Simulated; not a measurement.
# Pd6Pr2, a composed functional: a self-consistent calculation at fixed positions

Program: an electronic-structure code (development build), plane waves with its own PAW datasets. The cell is strained, with displaced atoms. It was generated, and needn't be a real material.

## Input

Lengths are in Å, energies in eV and positions fractional. Keys for the starting density, mixing and convergence are left out.

```yaml
crystal:
  lattice:
    - [7.928799, 0.129439, -0.024065]
    - [0.064719, 4.322348, -0.16564]
    - [-0.012033, -0.16564, 4.447496]
  atoms:
    - { symbol: Pd, position: [0.992416, 0.484941, 0.501274] }
    - { symbol: Pd, position: [0.504393, 0.568734, 0.544556] }
    - { symbol: Pd, position: [0.258085, 0.013058, 0.549068] }
    - { symbol: Pd, position: [0.749255, 0.989093, 0.526522] }
    - { symbol: Pd, position: [0.244449, 0.484486, 0.009136] }
    - { symbol: Pd, position: [0.757623, 0.508893, 0.987259] }
    - { symbol: Pr, position: [0.002097, 0.02228, 0.992882] }
    - { symbol: Pr, position: [0.499912, 0.005604, 0.000796] }
kpoints:
  mp_grid: { grid: [3, 4, 4], shift: [0.0, 0.5, 0.5] }
magnetization:
  spin_polarized: false
scf:
  occupations: { method: cold, width: 0.183 }
  lower_state_search: "off"
hamiltonian:
  pseudopotentials: { kind: paw }
  xc: { exchange: { rpbe: 0.7, slater: 0.3 }, correlation: pbe }
basis:
  ecutwfc: 420
```

## Result

- Free energy: -55282.6908 eV per cell, -6910.3363 eV per atom (its zero depends on the PAW datasets)
- Energy extrapolated to zero smearing: -55282.5742 eV per cell
- Valence electrons: 134
- k-points at the start of the run: 24
- Spin: not polarised

Electrons near each atom are the smooth valence density's integral over a sphere (radii in Å: Pd 1.40, Pr 1.40). The spheres may overlap, only waves up to 11 Å⁻¹ are summed, and the values aren't ionic charges.

| Atom | Electrons |
|---|---|
| Pd 1 | 17.20 |
| Pd 2 | 17.25 |
| Pd 3 | 17.26 |
| Pd 4 | 17.25 |
| Pd 5 | 17.24 |
| Pd 6 | 17.26 |
| Pr 7 | 10.53 |
| Pr 8 | 10.55 |

Long-wave Fourier components of the smooth valence density, as its integral over the cell times exp(-iG·r), in electrons:

| h k l | d, Å | Re | Im |
|---|---|---|---|
| 1 0 0 | 7.926 | 0.45 | 1.12 |
| 0 0 1 | 4.438 | -10.9 | 11.7 |
| 0 1 0 | 4.312 | -11.0 | 2.43 |
| 2 0 0 | 3.963 | -12.3 | 2.01 |
| 1 0 -1 | 3.879 | 1.42 | 1.92 |
| 1 0 1 | 3.866 | 1.23 | -5.16 |
| 1 1 0 | 3.838 | -7.42 | -8.89 |
| 1 -1 0 | 3.739 | 1.09 | 6.61 |
| 0 1 -1 | 3.216 | -11.7 | -7.83 |
| 1 1 -1 | 3.007 | -3.68 | 3.03 |
| 0 1 1 | 2.982 | -14.1 | -2.47 |
| 2 1 0 | 2.964 | -10.7 | 3.55 |
| 2 0 -1 | 2.962 | -11.9 | 0.80 |
| 1 -1 1 | 2.953 | 2.92 | -1.48 |

This state isn't known to be the ground state.
